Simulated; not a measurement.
# Sr2Cu3O4Cl2, r2SCAN: a self-consistent calculation at fixed positions

Program: an electronic-structure code (development build), plane waves with its own PAW datasets. The cell is a known structure type with other elements put in, then strained and with its atoms displaced. It was generated, and needn't be a real material.

## Input

Lengths are in Å, energies in eV and positions fractional. Keys for the starting density, mixing and convergence are left out.

```yaml
crystal:
  lattice:
    - [-0.026122, 5.266909, 0.124344]
    - [5.444687, -0.026122, -0.034638]
    - [2.751266, 2.469681, -6.674107]
  atoms:
    - { symbol: Sr, position: [0.354624, 0.388125, 0.260189] }
    - { symbol: Sr, position: [0.59666, 0.626618, 0.739335] }
    - { symbol: Cu, position: [0.468448, 0.996689, 0.006459] }
    - { symbol: Cu, position: [0.020523, 0.517268, 0.000671] }
    - { symbol: Cu, position: [0.961338, 0.027867, 0.982639] }
    - { symbol: O, position: [0.275059, 0.287159, 0.98051] }
    - { symbol: O, position: [0.259905, 0.741562, 0.986784] }
    - { symbol: O, position: [0.757713, 0.80195, 0.971943] }
    - { symbol: O, position: [0.758216, 0.244532, 0.985711] }
    - { symbol: Cl, position: [0.765259, 0.241617, 0.472112] }
    - { symbol: Cl, position: [0.250134, 0.762008, 0.52156] }
kpoints:
  mp_grid: { grid: [4, 4, 3], shift: [0.5, 0.0, 0.0] }
magnetization:
  spin_polarized: false
scf:
  occupations: { method: fermi_dirac }
  lower_state_search: "off"
hamiltonian:
  pseudopotentials: { kind: paw }
  xc: r2scan
basis:
  ecutwfc: 500
```

## Result

- Free energy: -31451.1571 eV per cell, -2859.1961 eV per atom (its zero depends on the PAW datasets)
- Energy extrapolated to zero smearing: -31451.0996 eV per cell
- Valence electrons: 115
- k-points at the start of the run: 24
- Spin: not polarised

Electrons near each atom are the smooth valence density's integral over a sphere (radii in Å: Sr 1.40, Cu 1.40, O 0.95, Cl 1.28). The spheres may overlap, only waves up to 11 Å⁻¹ are summed, and the values aren't ionic charges.

| Atom | Electrons |
|---|---|
| Sr 1 | 8.02 |
| Sr 2 | 8.12 |
| Cu 3 | 19.59 |
| Cu 4 | 19.60 |
| Cu 5 | 20.37 |
| O 6 | 5.77 |
| O 7 | 5.85 |
| O 8 | 5.83 |
| O 9 | 5.88 |
| Cl 10 | 6.24 |
| Cl 11 | 6.25 |

Long-wave Fourier components of the smooth valence density, as the integral over the cell of the density times exp(-iG·r), in electrons:

| h k l | d, Å | Re | Im |
|---|---|---|---|
| 0 0 1 | 6.713 | 62.8 | 3.64 |
| 0 1 1 | 5.067 | 5.60 | 0.76 |
| 0 1 0 | 5.024 | 7.41 | -0.40 |
| 1 0 0 | 4.978 | 6.27 | -2.97 |
| 1 0 1 | 4.825 | 7.17 | -0.61 |
| 1 -1 0 | 3.802 | -14.9 | 9.46 |
| 1 1 1 | 3.766 | -12.7 | 8.48 |
| 1 0 -1 | 3.489 | 21.3 | -2.13 |
| 0 1 2 | 3.478 | 27.2 | 1.21 |
| 0 1 -1 | 3.437 | 23.7 | -2.41 |
| 1 -1 -1 | 3.369 | -8.22 | 2.96 |
| 0 0 2 | 3.357 | 61.0 | 6.65 |
| 1 0 2 | 3.335 | 18.4 | 3.88 |
| 1 1 0 | 3.319 | -4.92 | 4.30 |

This state isn't known to be the ground state.
